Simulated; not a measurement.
# Si2GdPt3, PBE: a self-consistent calculation at fixed positions

Program: an electronic-structure code (development build), plane waves with its own PAW datasets. The cell is a known structure type with other elements put in, then strained and with its atoms displaced. It was generated, and needn't be a real material.

## Input

Lengths are in Å, energies in eV and positions fractional. Keys for the starting density, mixing and convergence are left out.

```yaml
crystal:
  lattice:
    - [5.932381, 0.063738, -0.081167]
    - [-2.910992, 5.172334, -0.046777]
    - [-0.04675, -0.058102, 3.445004]
  atoms:
    - { symbol: Si, position: [0.33013, 0.661025, 0.000766] }
    - { symbol: Si, position: [0.648971, 0.318407, 0.001655] }
    - { symbol: Gd, position: [0.00291, 0.999875, 0.991312] }
    - { symbol: Pt, position: [0.498204, 0.007944, 0.48221] }
    - { symbol: Pt, position: [0.495141, 0.5013, 0.495705] }
    - { symbol: Pt, position: [0.010598, 0.498577, 0.482961] }
kpoints:
  mp_grid: { grid: [4, 4, 5], shift: [0.0, 0.0, 0.0] }
magnetization:
  spin_polarized: false
scf:
  occupations: { method: fermi_dirac }
  lower_state_search: "off"
hamiltonian:
  pseudopotentials: { kind: paw }
  xc: pbe
basis:
  ecutwfc: 420
```

## Result

- Free energy: -48170.4132 eV per cell, -8028.4022 eV per atom (its zero depends on the PAW datasets)
- Energy extrapolated to zero smearing: -48169.9242 eV per cell
- Valence electrons: 80
- k-points at the start of the run: 42
- Spin: not polarised

Electrons near each atom are the smooth valence density's integral over a sphere (radii in Å: Si 1.40, Gd 1.40, Pt 1.40). The spheres may overlap, only waves up to 11 Å⁻¹ are summed, and the values aren't ionic charges.

| Atom | Electrons |
|---|---|
| Si 1 | 4.05 |
| Si 2 | 3.98 |
| Gd 3 | 15.76 |
| Pt 4 | 17.24 |
| Pt 5 | 17.26 |
| Pt 6 | 17.18 |

Long-wave Fourier components of the smooth valence density, as its integral over the cell times exp(-iG·r), in electrons:

| h k l | d, Å | Re | Im |
|---|---|---|---|
| 0 1 0 | 5.201 | -3.00 | -0.92 |
| 1 0 0 | 5.198 | -3.33 | -2.09 |
| 1 -1 0 | 5.106 | -2.96 | 0.52 |
| 0 0 1 | 3.443 | -21.7 | -2.41 |
| 1 1 0 | 3.021 | 1.66 | 1.43 |
| 1 -2 0 | 2.967 | 1.59 | -2.98 |
| 2 -1 0 | 2.965 | 1.65 | 1.33 |
| 1 0 -1 | 2.925 | 19.9 | -0.03 |
| 0 1 -1 | 2.916 | 20.0 | -0.32 |
| 1 -1 -1 | 2.863 | 19.4 | -3.32 |
| 1 -1 1 | 2.846 | 19.3 | 1.82 |
| 0 1 1 | 2.828 | 19.3 | 1.26 |
| 1 0 1 | 2.819 | 19.2 | 1.75 |
| 0 2 0 | 2.601 | 36.4 | -1.07 |

This state isn't known to be the ground state.
